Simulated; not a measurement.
# ZnC2H2, PBE: a self-consistent calculation at fixed positions

Program: an electronic-structure code (development build), plane waves with its own PAW datasets. The cell is a known structure type with other elements put in, then strained and with its atoms displaced. It was generated, and needn't be a real material.

## Input

Lengths are in Å, energies in eV and positions fractional. Keys for the starting density, mixing and convergence are left out.

```yaml
crystal:
  lattice:
    - [1.550202, 2.626122, 0.003157]
    - [-3.046136, -0.031337, -0.02933]
    - [0.044418, -0.020123, 4.528764]
  atoms:
    - { symbol: Zn, position: [0.014836, 0.009136, 0.997912] }
    - { symbol: C, position: [0.679935, 0.340239, 0.222115] }
    - { symbol: C, position: [0.326776, 0.65842, 0.783723] }
    - { symbol: H, position: [0.654317, 0.331747, 0.402304] }
    - { symbol: H, position: [0.338619, 0.670603, 0.584257] }
kpoints:
  mp_grid: { grid: [7, 7, 4], shift: [0.5, 0.0, 0.5] }
magnetization:
  spin_polarized: false
scf:
  occupations: { method: fermi_dirac }
  lower_state_search: "off"
hamiltonian:
  pseudopotentials: { kind: paw }
  xc: pbe
basis:
  ecutwfc: 420
```

## Result

- Free energy: -3842.7064 eV per cell, -768.5413 eV per atom (its zero depends on the PAW datasets)
- Energy extrapolated to zero smearing: -3842.6846 eV per cell
- Valence electrons: 22
- k-points at the start of the run: 98
- Spin: not polarised

Electrons near each atom are the smooth valence density's integral over a sphere (radii in Å: Zn 1.40, C 1.06, H 0.66). The spheres may overlap, only waves up to 11 Å⁻¹ are summed, and the values aren't ionic charges.

| Atom | Electrons |
|---|---|
| Zn 1 | 12.53 |
| C 2 | 4.12 |
| C 3 | 4.06 |
| H 4 | 1.31 |
| H 5 | 1.15 |

Long-wave Fourier components of the smooth valence density, as its integral over the cell times exp(-iG·r), in electrons:

| h k l | d, Å | Re | Im |
|---|---|---|---|
| 0 0 1 | 4.528 | 9.92 | 0.04 |
| 1 -1 0 | 2.655 | 5.12 | -0.26 |
| 1 0 0 | 2.610 | 5.24 | -0.67 |
| 0 1 0 | 2.607 | 4.94 | -0.47 |
| 1 -1 1 | 2.303 | 3.82 | -0.01 |
| 0 1 -1 | 2.280 | 10.2 | -0.49 |
| 1 -1 -1 | 2.278 | 10.3 | -0.37 |
| 1 0 -1 | 2.270 | 3.81 | -0.76 |
| 0 0 2 | 2.264 | 4.53 | 0.33 |
| 1 0 1 | 2.252 | 10.4 | -0.59 |
| 0 1 1 | 2.239 | 3.87 | -0.25 |
| 1 -1 2 | 1.733 | 6.32 | -0.01 |
| 0 1 -2 | 1.728 | 5.90 | -0.32 |
| 1 0 -2 | 1.718 | 6.05 | -0.67 |

This state isn't known to be the ground state.
